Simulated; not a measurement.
# PrSi2Ru2, PBE: a self-consistent calculation at fixed positions

Program: an electronic-structure code (development build), plane waves with its own PAW datasets. The cell is a known structure type with other elements put in, then strained and with its atoms displaced. It was generated, and needn't be a real material.

## Input

Lengths are in Å, energies in eV and positions fractional. Keys for the starting density, mixing and convergence are left out.

```yaml
crystal:
  lattice:
    - [-0.129634, 4.239642, -0.020342]
    - [4.372802, -0.129634, -0.078284]
    - [2.211053, 2.078253, -4.910968]
  atoms:
    - { symbol: Pr, position: [0.989837, 0.020989, 0.978196] }
    - { symbol: Si, position: [0.365017, 0.369933, 0.269964] }
    - { symbol: Si, position: [0.646963, 0.613512, 0.772099] }
    - { symbol: Ru, position: [0.739725, 0.245648, 0.523708] }
    - { symbol: Ru, position: [0.283302, 0.753583, 0.501346] }
kpoints:
  mp_grid: { grid: [5, 5, 4], shift: [0.5, 0.0, 0.5] }
magnetization:
  spin_polarized: false
scf:
  occupations: { method: fermi_dirac }
  lower_state_search: "off"
hamiltonian:
  pseudopotentials: { kind: paw }
  xc: pbe
basis:
  ecutwfc: 420
```

## Result

- Free energy: -19966.8856 eV per cell, -3993.3771 eV per atom (its zero depends on the PAW datasets)
- Energy extrapolated to zero smearing: -19966.6784 eV per cell
- Valence electrons: 53
- k-points at the start of the run: 50
- Spin: not polarised

Electrons near each atom are the smooth valence density's integral over a sphere (radii in Å: Pr 1.40, Si 1.40, Ru 1.40). The spheres may overlap, only waves up to 11 Å⁻¹ are summed, and the values aren't ionic charges.

| Atom | Electrons |
|---|---|
| Pr 1 | 10.41 |
| Si 2 | 3.74 |
| Si 3 | 3.69 |
| Ru 4 | 15.25 |
| Ru 5 | 15.24 |

Long-wave Fourier components of the smooth valence density, as its integral over the cell times exp(-iG·r), in electrons:

| h k l | d, Å | Re | Im |
|---|---|---|---|
| 0 0 1 | 4.859 | -17.0 | 3.31 |
| 0 1 1 | 4.037 | 6.18 | 0.18 |
| 0 1 0 | 3.928 | 5.43 | -1.15 |
| 1 0 1 | 3.897 | 6.08 | 1.81 |
| 1 0 0 | 3.866 | 1.97 | 0.82 |
| 1 -1 0 | 3.135 | -11.8 | 2.44 |
| 1 1 1 | 2.951 | -11.3 | 2.95 |
| 1 -1 -1 | 2.656 | 21.2 | 0.34 |
| 0 1 2 | 2.648 | 3.54 | 0.75 |
| 1 -1 1 | 2.613 | 20.8 | -1.16 |
| 1 0 2 | 2.587 | 4.91 | 1.20 |
| 1 1 2 | 2.560 | 20.1 | -2.85 |
| 1 0 -1 | 2.559 | 8.53 | -0.20 |
| 0 1 -1 | 2.557 | 3.36 | -1.10 |

This state isn't known to be the ground state.
